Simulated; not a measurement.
# ScInAg2, a composed functional: a self-consistent calculation at fixed positions

Program: an electronic-structure code (development build), plane waves with its own PAW datasets. The cell matches entry 1509650 of the Crystallography Open Database, at 0.979 times its volume per atom.

## Input

Lengths are in Å, energies in eV and positions fractional. Keys for the starting density, mixing and convergence are left out.

```yaml
crystal:
  lattice:
    - [0.0, 3.335732, 3.335732]
    - [3.335732, 0.0, 3.335732]
    - [3.335732, 3.335732, 0.0]
  atoms:
    - { symbol: Sc, position: [0.5, 0.5, 0.5] }
    - { symbol: In, position: [0.0, 0.0, 0.0] }
    - { symbol: Ag, position: [0.25, 0.25, 0.25] }
    - { symbol: Ag, position: [0.75, 0.75, 0.75] }
kpoints:
  mp_grid: { grid: [3, 3, 3], shift: [0, 0, 0] }
magnetization:
  spin_polarized: false
scf:
  occupations: { method: fermi_dirac }
hamiltonian:
  pseudopotentials: { kind: paw }
  xc:
    exchange: pbe
    correlation: pbe
    exx: { coeff: 0.386, omega: 0.271 }
basis:
  ecutwfc: 420
```

## Result

The hybrid ran on the mesh above. Its free energy and density were then corrected to a 5×5×5 mesh, by adding the change that a PBE run showed between the two meshes.

- Free energy: -22932.4918 eV per cell, -5733.1229 eV per atom (its zero depends on the PAW datasets)
- Valence electrons: 62
- k-points at the start of the run: 4
- Spin: not polarised

Electrons near each atom are the smooth valence density's integral over a sphere (radii in Å: Sc 1.40, In 1.40, Ag 1.40). The spheres may overlap, only waves up to 11 Å⁻¹ are summed, and the values aren't ionic charges.

| Atom | Electrons |
|---|---|
| Sc 1 | 9.40 |
| In 2 | 11.57 |
| Ag 3 | 18.25 |
| Ag 4 | 18.25 |

Long-wave Fourier components of the smooth valence density, as its integral over the cell times exp(-iG·r), in electrons:

| h k l | d, Å | Re | Im |
|---|---|---|---|
| 0 0 1 | 3.852 | 1.67 | 0.00 |
| 0 1 0 | 3.852 | 1.67 | 0.00 |
| 1 0 0 | 3.852 | 1.67 | 0.00 |
| 1 1 1 | 3.852 | 1.67 | 0.00 |
| 0 1 1 | 3.336 | -12.2 | 0.00 |
| 1 0 1 | 3.336 | -12.2 | 0.00 |
| 1 1 0 | 3.336 | -12.2 | 0.00 |
| 0 1 -1 | 2.359 | 31.2 | 0.00 |
| 1 0 -1 | 2.359 | 31.2 | 0.00 |
| 1 -1 0 | 2.359 | 31.2 | 0.00 |
| 1 2 1 | 2.359 | 31.2 | 0.00 |
| 2 1 1 | 2.359 | 31.2 | 0.00 |
| 1 1 2 | 2.359 | 31.2 | 0.00 |
| 0 2 1 | 2.011 | 0.69 | 0.00 |

This state isn't known to be the ground state.
